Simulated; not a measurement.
# KAuSn3, a composed functional: a self-consistent calculation at fixed positions

Program: an electronic-structure code (development build), plane waves with its own PAW datasets. The cell is a known structure type with other elements put in, then strained and with its atoms displaced. It was generated, and needn't be a real material.

## Input

Lengths are in Å, energies in eV and positions fractional. Keys for the starting density, mixing and convergence are left out.

```yaml
crystal:
  lattice:
    - [-0.001109, 5.115231, -0.009452]
    - [5.0417, -0.001109, -0.016647]
    - [2.538801, 2.567568, -5.651828]
  atoms:
    - { symbol: K, position: [0.004798, 0.940751, 0.977524] }
    - { symbol: Au, position: [0.423588, 0.378273, 0.276696] }
    - { symbol: Sn, position: [0.64075, 0.635538, 0.755601] }
    - { symbol: Sn, position: [0.298372, 0.821506, 0.479786] }
    - { symbol: Sn, position: [0.734325, 0.226223, 0.486157] }
kpoints:
  mp_grid: { grid: [4, 4, 3], shift: [0.5, 0.5, 0.0] }
magnetization:
  spin_polarized: false
scf:
  occupations: { method: fermi_dirac }
  lower_state_search: "off"
hamiltonian:
  pseudopotentials: { kind: paw }
  xc: { exchange: { rpw86: 0.87, rpbe: 0.13 }, correlation: lyp }
basis:
  ecutwfc: 420
```

## Result

- Free energy: -32954.6651 eV per cell, -6590.9330 eV per atom (its zero depends on the PAW datasets)
- Energy extrapolated to zero smearing: -32954.6163 eV per cell
- Valence electrons: 70
- k-points at the start of the run: 24
- Spin: not polarised

Electrons near each atom are the smooth valence density's integral over a sphere (radii in Å: K 1.40, Au 1.40, Sn 1.40). The spheres may overlap, only waves up to 11 Å⁻¹ are summed, and the values aren't ionic charges.

| Atom | Electrons |
|---|---|
| K 1 | 7.85 |
| Au 2 | 17.99 |
| Sn 3 | 12.33 |
| Sn 4 | 12.36 |
| Sn 5 | 12.43 |

Long-wave Fourier components of the smooth valence density, as its integral over the cell times exp(-iG·r), in electrons:

| h k l | d, Å | Re | Im |
|---|---|---|---|
| 0 0 1 | 5.639 | -18.3 | -5.96 |
| 1 0 1 | 4.665 | -2.85 | 8.85 |
| 1 0 0 | 4.652 | -18.1 | 1.55 |
| 0 1 1 | 4.614 | -17.1 | 9.40 |
| 0 1 0 | 4.591 | -5.71 | -0.96 |
| 1 -1 0 | 3.591 | 8.90 | -7.23 |
| 1 1 1 | 3.590 | 9.62 | -3.11 |
| 1 1 2 | 3.038 | 13.5 | 1.12 |
| 1 0 2 | 3.034 | 18.8 | -4.08 |
| 1 -1 -1 | 3.032 | 22.2 | -0.16 |
| 1 -1 1 | 3.026 | 16.4 | -1.22 |
| 1 0 -1 | 3.024 | 21.8 | -5.57 |
| 0 1 2 | 3.023 | 23.9 | 1.65 |
| 1 1 0 | 3.018 | 21.1 | 1.15 |

This state isn't known to be the ground state.
